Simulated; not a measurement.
# Mn2W2O8, PBE: a self-consistent calculation at fixed positions

Program: an electronic-structure code (development build), plane waves with its own PAW datasets. The cell is a known structure type with other elements put in, at an estimated volume. It was generated, and needn't be a real material.

## Input

Lengths are in Å, energies in eV and positions fractional. Keys for the starting density, mixing and convergence are left out.

```yaml
crystal:
  lattice:
    - [4.704416, 0.0, 0.0]
    - [-0.732274, 5.792712, 0.0]
    - [-0.213538, 0.114366, 4.873602]
  atoms:
    - { symbol: Mn, position: [0.5065, 0.6608, 0.2555] }
    - { symbol: Mn, position: [0.4935, 0.3392, 0.7445] }
    - { symbol: W, position: [0.9775, 0.1729, 0.2447] }
    - { symbol: W, position: [0.0225, 0.8271, 0.7553] }
    - { symbol: O, position: [0.2635, 0.3802, 0.4015] }
    - { symbol: O, position: [0.7365, 0.6198, 0.5985] }
    - { symbol: O, position: [0.2175, 0.909, 0.4465] }
    - { symbol: O, position: [0.7825, 0.091, 0.5535] }
    - { symbol: O, position: [0.7527, 0.3567, 0.0745] }
    - { symbol: O, position: [0.2473, 0.6433, 0.9255] }
    - { symbol: O, position: [0.7845, 0.8778, 0.0729] }
    - { symbol: O, position: [0.2155, 0.1222, 0.9271] }
kpoints:
  mp_grid: { grid: [4, 3, 4], shift: [0.0, 0.5, 0.0] }
magnetization:
  spin_polarized: false
scf:
  occupations: { method: fermi_dirac }
  lower_state_search: "off"
hamiltonian:
  pseudopotentials: { kind: paw }
  xc: pbe
basis:
  ecutwfc: 420
```

## Result

- Free energy: -33105.9706 eV per cell, -2758.8309 eV per atom (its zero depends on the PAW datasets)
- Energy extrapolated to zero smearing: -33105.7238 eV per cell
- Valence electrons: 106
- k-points at the start of the run: 26
- Spin: not polarised

Electrons near each atom are the smooth valence density's integral over a sphere (radii in Å: Mn 1.40, W 1.40, O 0.95). The spheres may overlap, only waves up to 11 Å⁻¹ are summed, and the values aren't ionic charges.

| Atom | Electrons |
|---|---|
| Mn 1 | 14.80 |
| Mn 2 | 14.80 |
| W 3 | 13.73 |
| W 4 | 13.73 |
| O 5 | 5.79 |
| O 6 | 5.79 |
| O 7 | 5.78 |
| O 8 | 5.78 |
| O 9 | 5.80 |
| O 10 | 5.80 |
| O 11 | 5.80 |
| O 12 | 5.80 |

Long-wave Fourier components of the smooth valence density, as its integral over the cell times exp(-iG·r), in electrons:

| h k l | d, Å | Re | Im |
|---|---|---|---|
| 0 1 0 | 5.791 | -1.23 | 0.00 |
| 0 0 1 | 4.874 | 0.12 | 0.00 |
| 1 0 0 | 4.663 | -1.19 | 0.00 |
| 1 -1 0 | 3.875 | 23.5 | 0.00 |
| 0 1 1 | 3.773 | 1.03 | 0.00 |
| 0 1 -1 | 3.687 | -1.85 | 0.00 |
| 1 0 -1 | 3.440 | -0.94 | 0.00 |
| 1 1 0 | 3.430 | 23.6 | 0.00 |
| 1 0 1 | 3.303 | 5.00 | 0.00 |
| 1 -1 -1 | 3.109 | -34.1 | 0.00 |
| 1 -1 1 | 2.963 | 28.3 | 0.00 |
| 0 2 0 | 2.896 | -14.2 | 0.00 |
| 1 1 -1 | 2.826 | 25.8 | 0.00 |
| 1 1 1 | 2.784 | -24.6 | 0.00 |

This state isn't known to be the ground state.
